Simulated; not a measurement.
# CoCl2, r2SCAN0: a self-consistent calculation at fixed positions

Program: an electronic-structure code (development build), plane waves with its own PAW datasets. The cell is strained, with displaced atoms. It was generated, and needn't be a real material.

## Input

Lengths are in Å, energies in eV and positions fractional. Keys for the starting density, mixing and convergence are left out.

```yaml
crystal:
  lattice:
    - [1.775062, 3.010521, -0.057664]
    - [-1.807156, 3.029051, -0.010957]
    - [-1.87303, 0.950907, 5.795049]
  atoms:
    - { symbol: Co, position: [0.017182, 0.04737, 0.945466], spin: 3.0 }
    - { symbol: Cl, position: [0.257352, 0.559571, 0.732069] }
    - { symbol: Cl, position: [0.824484, 0.539357, 0.231691] }
kpoints:
  mp_grid: { grid: [4, 4, 2], shift: [0, 0, 0] }
magnetization:
  spin_polarized: true
scf:
  occupations: { method: fermi_dirac }
hamiltonian:
  pseudopotentials: { kind: paw }
  xc: r2scan0
basis:
  ecutwfc: 500
```

## Result

The hybrid ran on the mesh above. Its free energy and density were then corrected to a 6×6×3 mesh, by adding the change that an r2SCAN run showed between the two meshes.

- Free energy: -7299.8030 eV per cell, -2433.2677 eV per atom (its zero depends on the PAW datasets)
- Valence electrons: 31
- k-points at the start of the run: 20
- Spin: collinear
- Total spin moment of the cell: about 3.0 μB

Electrons near each atom are the smooth valence density's integral over a sphere (radii in Å: Co 1.39, Cl 1.28). The spheres may overlap, only waves up to 11 Å⁻¹ are summed, and the values aren't ionic charges. The spin moments are the program's own, from other spheres that don't overlap.

| Atom | Electrons | Spin moment, μB |
|---|---|---|
| Co 1 | 15.98 | 2.71 |
| Cl 2 | 6.33 | 0.10 |
| Cl 3 | 6.23 | 0.09 |

Long-wave Fourier components of the smooth valence density, as its integral over the cell times exp(-iG·r), in electrons:

| h k l | d, Å | Re | Im |
|---|---|---|---|
| 0 0 1 | 5.780 | 14.4 | 5.02 |
| 0 1 1 | 3.053 | 12.0 | 0.66 |
| 1 0 0 | 3.001 | 13.7 | -1.70 |
| 1 1 0 | 2.986 | 10.5 | -4.29 |
| 1 0 -1 | 2.922 | 4.86 | -2.94 |
| 0 1 0 | 2.905 | 5.28 | -1.52 |
| 0 0 2 | 2.890 | 2.97 | 6.27 |
| 1 1 1 | 2.831 | 6.30 | 2.08 |
| 0 1 2 | 2.532 | 15.7 | 3.88 |
| 1 1 -1 | 2.505 | 12.2 | -10.8 |
| 1 0 1 | 2.464 | 15.7 | 1.93 |
| 1 0 -2 | 2.337 | 6.65 | -7.21 |
| 0 1 -1 | 2.296 | 8.71 | -6.44 |
| 1 1 2 | 2.252 | 10.6 | 2.78 |

This state isn't known to be the ground state.
